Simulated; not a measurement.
# BaTiB2O6N, PBE: a self-consistent calculation at fixed positions

Program: an electronic-structure code (development build), plane waves with its own PAW datasets. The cell is a crystal's, with a point defect. It was generated, and needn't be a real material.

## Input

Lengths are in Å, energies in eV and positions fractional. Keys for the starting density, mixing and convergence are left out.

```yaml
crystal:
  lattice:
    - [2.598731, 4.477042, -0.010619]
    - [-2.573581, 4.462522, -0.036746]
    - [-2.553543, 1.452916, 5.419484]
  atoms:
    - { symbol: Ba, position: [0.990097, 0.00442, 0.004557] }
    - { symbol: Ti, position: [0.494976, 0.989439, 0.487219] }
    - { symbol: B, position: [0.770019, 0.46283, 0.301792] }
    - { symbol: B, position: [0.242498, 0.546123, 0.699413] }
    - { symbol: O, position: [0.069807, 0.296096, 0.260259] }
    - { symbol: O, position: [0.639091, 0.780977, 0.284565] }
    - { symbol: O, position: [0.602484, 0.346054, 0.268115] }
    - { symbol: O, position: [0.944749, 0.694946, 0.719292] }
    - { symbol: O, position: [0.354078, 0.227559, 0.703716] }
    - { symbol: O, position: [0.411466, 0.662063, 0.710568] }
    - { symbol: "N", position: [0.01786, 0.022459, 0.509731] }
kpoints:
  mp_grid: { grid: [4, 5, 4], shift: [0.0, 0.0, 0.0] }
magnetization:
  spin_polarized: false
scf:
  occupations: { method: fermi_dirac }
  lower_state_search: "off"
hamiltonian:
  pseudopotentials: { kind: paw }
  xc: pbe
basis:
  ecutwfc: 420
```

## Result

- Free energy: -12553.9015 eV per cell, -1141.2638 eV per atom (its zero depends on the PAW datasets)
- Energy extrapolated to zero smearing: -12553.8369 eV per cell
- Valence electrons: 69
- k-points at the start of the run: 42
- Spin: not polarised

Electrons near each atom are the smooth valence density's integral over a sphere (radii in Å: Ba 1.40, Ti 1.40, B 1.15, O 0.95, N 1.02). The spheres may overlap, only waves up to 11 Å⁻¹ are summed, and the values aren't ionic charges.

| Atom | Electrons |
|---|---|
| Ba 1 | 7.33 |
| Ti 2 | 11.57 |
| B 3 | 5.46 |
| B 4 | 5.63 |
| O 5 | 5.84 |
| O 6 | 5.90 |
| O 7 | 5.89 |
| O 8 | 5.86 |
| O 9 | 5.81 |
| O 10 | 5.98 |
| N 11 | 4.70 |

Long-wave Fourier components of the smooth valence density, as its integral over the cell times exp(-iG·r), in electrons:

| h k l | d, Å | Re | Im |
|---|---|---|---|
| 0 0 1 | 5.440 | -14.9 | -0.98 |
| 1 0 0 | 4.331 | -4.55 | -0.59 |
| 1 1 0 | 4.323 | -5.10 | -2.20 |
| 0 1 1 | 4.292 | -14.3 | -1.88 |
| 0 1 0 | 3.941 | 7.23 | -0.09 |
| 1 0 -1 | 3.926 | -1.21 | 0.60 |
| 1 1 1 | 3.902 | -0.72 | 2.45 |
| 1 1 -1 | 3.030 | 18.4 | 0.70 |
| 1 0 1 | 3.024 | 19.7 | 2.00 |
| 0 1 2 | 2.991 | 21.9 | 1.71 |
| 0 0 2 | 2.720 | -12.5 | -2.09 |
| 0 1 -1 | 2.653 | 1.70 | -0.14 |
| 1 0 -2 | 2.635 | 7.64 | 0.75 |
| 1 1 2 | 2.623 | 6.50 | -2.10 |

This state isn't known to be the ground state.
